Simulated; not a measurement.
# ThAs, a composed functional: a self-consistent calculation at fixed positions

Program: an electronic-structure code (development build), plane waves with its own PAW datasets. The cell is strained, with displaced atoms. It was generated, and needn't be a real material.

## Input

Lengths are in Å, energies in eV and positions fractional. Keys for the starting density, mixing and convergence are left out.

```yaml
crystal:
  lattice:
    - [-0.035877, 2.980486, 2.864765]
    - [3.089221, -0.128972, 2.95786]
    - [2.992119, 2.976479, -0.031869]
  atoms:
    - { symbol: Th, position: [0.986653, 0.012983, 0.027909] }
    - { symbol: As, position: [0.529376, 0.491985, 0.494647] }
kpoints:
  mp_grid: { grid: [5, 5, 5], shift: [0.0, 0.0, 0.0] }
magnetization:
  spin_polarized: false
scf:
  occupations: { method: gaussian, width: 0.013 }
  lower_state_search: "off"
hamiltonian:
  pseudopotentials: { kind: paw }
  xc:
    exchange: { pbe: { weight: 1.0, kappa: 0.736, mu: 0.2348 } }
    correlation: { pbe: { weight: 1.0, beta: 0.0586 } }
basis:
  ecutwfc: 420
```

## Result

- Free energy: -18133.7368 eV per cell, -9066.8684 eV per atom (its zero depends on the PAW datasets)
- Energy extrapolated to zero smearing: -18133.7367 eV per cell
- Valence electrons: 27
- k-points at the start of the run: 63
- Spin: not polarised

Electrons near each atom are the smooth valence density's integral over a sphere (radii in Å: Th 1.40, As 1.40). The spheres may overlap, only waves up to 11 Å⁻¹ are summed, and the values aren't ionic charges.

| Atom | Electrons |
|---|---|
| Th 1 | 8.53 |
| As 2 | 14.34 |

Long-wave Fourier components of the smooth valence density, as its integral over the cell times exp(-iG·r), in electrons:

| h k l | d, Å | Re | Im |
|---|---|---|---|
| 0 1 0 | 3.595 | -6.07 | -1.00 |
| 0 0 1 | 3.448 | -6.21 | -1.24 |
| 1 0 0 | 3.447 | -5.97 | 2.45 |
| 1 1 1 | 3.398 | -6.18 | 0.27 |
| 0 1 1 | 3.056 | 14.0 | -0.14 |
| 1 0 1 | 3.039 | 14.0 | -1.89 |
| 1 1 0 | 2.925 | 13.4 | -1.32 |
| 1 -1 0 | 2.203 | 9.25 | -1.57 |
| 0 1 -1 | 2.152 | 9.13 | 0.27 |
| 1 2 1 | 2.134 | 8.96 | -0.74 |
| 1 1 2 | 2.110 | 8.80 | -0.97 |
| 1 0 -1 | 2.093 | 8.54 | -1.28 |
| 2 1 1 | 2.065 | 8.29 | -2.19 |
| 1 -1 1 | 1.874 | -5.73 | 1.32 |

This state isn't known to be the ground state.
